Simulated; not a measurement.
# FRb, PBE: a self-consistent calculation at fixed positions

Program: an electronic-structure code (development build), plane waves with its own PAW datasets. The system is an isolated atom, molecule or cluster in a periodic box.

## Input

Lengths are in Å, energies in eV and positions fractional. Keys for the starting density, mixing and convergence are left out.

```yaml
crystal:
  lattice:
    - [8.637711, 0.0, 0.0]
    - [0.0, 10.860445, 0.0]
    - [0.0, 0.0, 10.732059]
  atoms:
    - { symbol: F, position: [0.183577, 0.633183, 0.336115] }
    - { symbol: Rb, position: [0.93296, 0.828609, 0.16969] }
kpoints:
  mp_grid: { grid: [1, 1, 1], shift: [0.0, 0.0, 0.0] }
magnetization:
  spin_polarized: false
scf:
  occupations: { method: fermi_dirac }
  lower_state_search: "off"
hamiltonian:
  pseudopotentials: { kind: paw }
  xc: pbe
basis:
  ecutwfc: 420
```

## Result

- Free energy: -4074.9993 eV per cell, -2037.4997 eV per atom (its zero depends on the PAW datasets)
- Energy extrapolated to zero smearing: -4074.9929 eV per cell
- Valence electrons: 16
- k-points at the start of the run: 1
- Spin: not polarised

Electrons near each atom are the smooth valence density's integral over a sphere (radii in Å: F 0.96, Rb 1.40). The spheres may overlap, only waves up to 11 Å⁻¹ are summed, and the values aren't ionic charges.

| Atom | Electrons |
|---|---|
| F 1 | 6.58 |
| Rb 2 | 7.40 |

Long-wave Fourier components of the smooth valence density, as its integral over the cell times exp(-iG·r), in electrons:

| h k l | d, Å | Re | Im |
|---|---|---|---|
| 0 1 0 | 10.860 | -1.44 | 12.5 |
| 0 0 1 | 10.732 | -0.18 | -13.3 |
| 1 0 0 | 8.638 | 9.88 | -3.79 |
| 0 1 1 | 7.634 | 14.6 | 1.49 |
| 0 1 -1 | 7.634 | -6.14 | -0.92 |
| 1 1 0 | 6.760 | 3.49 | 13.7 |
| 1 -1 0 | 6.760 | -1.31 | -2.08 |
| 1 0 1 | 6.729 | -1.56 | -3.39 |
| 1 0 -1 | 6.729 | 4.77 | 13.0 |
| 1 1 1 | 5.720 | 10.2 | -2.94 |
| 1 1 -1 | 5.720 | -12.7 | 2.86 |
| 1 -1 1 | 5.720 | 4.33 | -1.97 |
| 1 -1 -1 | 5.720 | 7.78 | -4.17 |
| 0 2 0 | 5.430 | -4.38 | -1.40 |

This state isn't known to be the ground state.
